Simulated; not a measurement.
# Zn6Al8, PBE: a self-consistent calculation at fixed positions

Program: an electronic-structure code (development build), plane waves with its own PAW datasets. The cell is a known structure type with other elements put in, then strained and with its atoms displaced. It was generated, and needn't be a real material.

## Input

Lengths are in Å, energies in eV and positions fractional. Keys for the starting density, mixing and convergence are left out.

```yaml
crystal:
  lattice:
    - [-3.863852, 3.863689, 3.784492]
    - [3.858141, -3.863482, 3.778574]
    - [3.851797, 3.851427, -3.784285]
  atoms:
    - { symbol: Zn, position: [0.276678, 0.657501, 0.428244] }
    - { symbol: Zn, position: [0.364025, 0.244278, 0.61081] }
    - { symbol: Zn, position: [0.71, 0.865579, 0.124891] }
    - { symbol: Zn, position: [0.1017, 0.747859, 0.851374] }
    - { symbol: Zn, position: [0.585837, 0.336939, 0.231068] }
    - { symbol: Zn, position: [0.870538, 0.104071, 0.73775] }
    - { symbol: Al, position: [0.130029, 0.144466, 0.136938] }
    - { symbol: Al, position: [0.819177, 0.454368, 0.017403] }
    - { symbol: Al, position: [0.524082, 0.00391, 0.376022] }
    - { symbol: Al, position: [0.004671, 0.854755, 0.507061] }
    - { symbol: Al, position: [0.323831, 0.508471, 0.955725] }
    - { symbol: Al, position: [0.643179, 0.654052, 0.641245] }
    - { symbol: Al, position: [0.991073, 0.346229, 0.480913] }
    - { symbol: Al, position: [0.516374, 0.981086, 0.842441] }
kpoints:
  mp_grid: { grid: [4, 4, 4], shift: [0.0, 0.5, 0.5] }
magnetization:
  spin_polarized: false
scf:
  occupations: { method: fermi_dirac }
  lower_state_search: "off"
hamiltonian:
  pseudopotentials: { kind: paw }
  xc: pbe
basis:
  ecutwfc: 420
```

## Result

- Free energy: -24210.8689 eV per cell, -1729.3478 eV per atom (its zero depends on the PAW datasets)
- Energy extrapolated to zero smearing: -24210.7859 eV per cell
- Valence electrons: 96
- k-points at the start of the run: 32
- Spin: not polarised

Electrons near each atom are the smooth valence density's integral over a sphere (radii in Å: Zn 1.40, Al 1.40). The spheres may overlap, only waves up to 11 Å⁻¹ are summed, and the values aren't ionic charges.

| Atom | Electrons |
|---|---|
| Zn 1 | 11.62 |
| Zn 2 | 11.50 |
| Zn 3 | 11.59 |
| Zn 4 | 11.45 |
| Zn 5 | 11.48 |
| Zn 6 | 11.67 |
| Al 7 | 2.07 |
| Al 8 | 2.00 |
| Al 9 | 2.21 |
| Al 10 | 2.17 |
| Al 11 | 2.11 |
| Al 12 | 2.19 |
| Al 13 | 2.16 |
| Al 14 | 2.31 |

Long-wave Fourier components of the smooth valence density, as its integral over the cell times exp(-iG·r), in electrons:

| h k l | d, Å | Re | Im |
|---|---|---|---|
| 1 -1 0 | 5.462 | 0.14 | 1.51 |
| 0 0 1 | 5.445 | -3.77 | 3.72 |
| 1 0 -1 | 5.403 | -2.55 | -1.51 |
| 1 0 0 | 5.401 | -4.60 | -0.70 |
| 0 1 -1 | 5.401 | 3.66 | -0.62 |
| 0 1 0 | 5.395 | 4.60 | 1.05 |
| 1 -1 1 | 3.857 | 0.56 | -1.20 |
| 1 -1 -1 | 3.855 | 1.72 | -1.60 |
| 1 1 -1 | 3.781 | -1.28 | -3.09 |
| 2 -1 0 | 3.143 | -17.7 | 17.4 |
| 2 -1 -1 | 3.143 | -15.5 | 15.3 |
| 1 -2 1 | 3.141 | -16.4 | -24.6 |
| 1 -2 0 | 3.139 | 18.0 | 25.4 |
| 0 1 -2 | 3.136 | 12.0 | 21.6 |

This state isn't known to be the ground state.
